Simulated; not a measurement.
# Ir6Zr2B8, r2SCAN: a self-consistent calculation at fixed positions

Program: an electronic-structure code (development build), plane waves with its own PAW datasets. The cell is a known structure type with other elements put in, at an estimated volume. It was generated, and needn't be a real material.

## Input

Lengths are in Å, energies in eV and positions fractional. Keys for the starting density, mixing and convergence are left out.

```yaml
crystal:
  lattice:
    - [7.429242, 0.0, 0.0]
    - [-3.714621, 6.433913, 0.0]
    - [0.0, 0.0, 3.432137]
  atoms:
    - { symbol: Ir, position: [0.0734, 0.3285, 0.25] }
    - { symbol: Ir, position: [0.7449, 0.0734, 0.75] }
    - { symbol: Ir, position: [0.6715, 0.7449, 0.25] }
    - { symbol: Ir, position: [0.9266, 0.6715, 0.75] }
    - { symbol: Ir, position: [0.2551, 0.9266, 0.25] }
    - { symbol: Ir, position: [0.3285, 0.2551, 0.75] }
    - { symbol: Zr, position: [0.3333, 0.6667, 0.75] }
    - { symbol: Zr, position: [0.6666, 0.3333, 0.25] }
    - { symbol: B, position: [0.0, 0.0, 0.0] }
    - { symbol: B, position: [0.0, 0.0, 0.5] }
    - { symbol: B, position: [0.395, 0.439, 0.25] }
    - { symbol: B, position: [0.956, 0.395, 0.75] }
    - { symbol: B, position: [0.561, 0.956, 0.25] }
    - { symbol: B, position: [0.605, 0.561, 0.75] }
    - { symbol: B, position: [0.044, 0.605, 0.25] }
    - { symbol: B, position: [0.439, 0.044, 0.75] }
kpoints:
  mp_grid: { grid: [3, 3, 5], shift: [0.0, 0.0, 0.0] }
magnetization:
  spin_polarized: false
scf:
  occupations: { method: fermi_dirac, width: 0.0143 }
  lower_state_search: "off"
hamiltonian:
  pseudopotentials: { kind: paw }
  xc: r2scan
basis:
  ecutwfc: 500
```

## Result

- Free energy: -81342.9682 eV per cell, -5083.9355 eV per atom (its zero depends on the PAW datasets)
- Energy extrapolated to zero smearing: -81342.9644 eV per cell
- Valence electrons: 150
- k-points at the start of the run: 15
- Spin: not polarised

Electrons near each atom are the smooth valence density's integral over a sphere (radii in Å: Ir 1.40, Zr 1.40, B 1.15). The spheres may overlap, only waves up to 11 Å⁻¹ are summed, and the values aren't ionic charges.

| Atom | Electrons |
|---|---|
| Ir 1 | 16.71 |
| Ir 2 | 16.71 |
| Ir 3 | 16.71 |
| Ir 4 | 16.71 |
| Ir 5 | 16.71 |
| Ir 6 | 16.71 |
| Zr 7 | 10.36 |
| Zr 8 | 10.36 |
| B 9 | 3.28 |
| B 10 | 3.28 |
| B 11 | 3.45 |
| B 12 | 3.45 |
| B 13 | 3.45 |
| B 14 | 3.45 |
| B 15 | 3.45 |
| B 16 | 3.45 |

Long-wave Fourier components of the smooth valence density, as its integral over the cell times exp(-iG·r), in electrons:

| h k l | d, Å | Re | Im |
|---|---|---|---|
| 0 1 0 | 6.434 | 2.82 | 0.00 |
| 1 0 0 | 6.434 | 2.81 | 0.00 |
| 1 -1 0 | 6.434 | 2.81 | 0.00 |
| 1 1 0 | 3.715 | -15.6 | 0.00 |
| 1 -2 0 | 3.715 | -15.6 | 0.00 |
| 2 -1 0 | 3.715 | -15.6 | 0.01 |
| 0 2 0 | 3.217 | -17.9 | 0.00 |
| 2 0 0 | 3.217 | -17.9 | 0.00 |
| 2 -2 0 | 3.217 | -17.9 | 0.00 |
| 0 1 1 | 3.028 | 2.51 | 0.00 |
| 0 1 -1 | 3.028 | -2.51 | 0.00 |
| 1 0 1 | 3.028 | -2.52 | 0.00 |
| 1 0 -1 | 3.028 | 2.52 | 0.00 |
| 1 -1 1 | 3.028 | 2.52 | 0.00 |

This state isn't known to be the ground state.
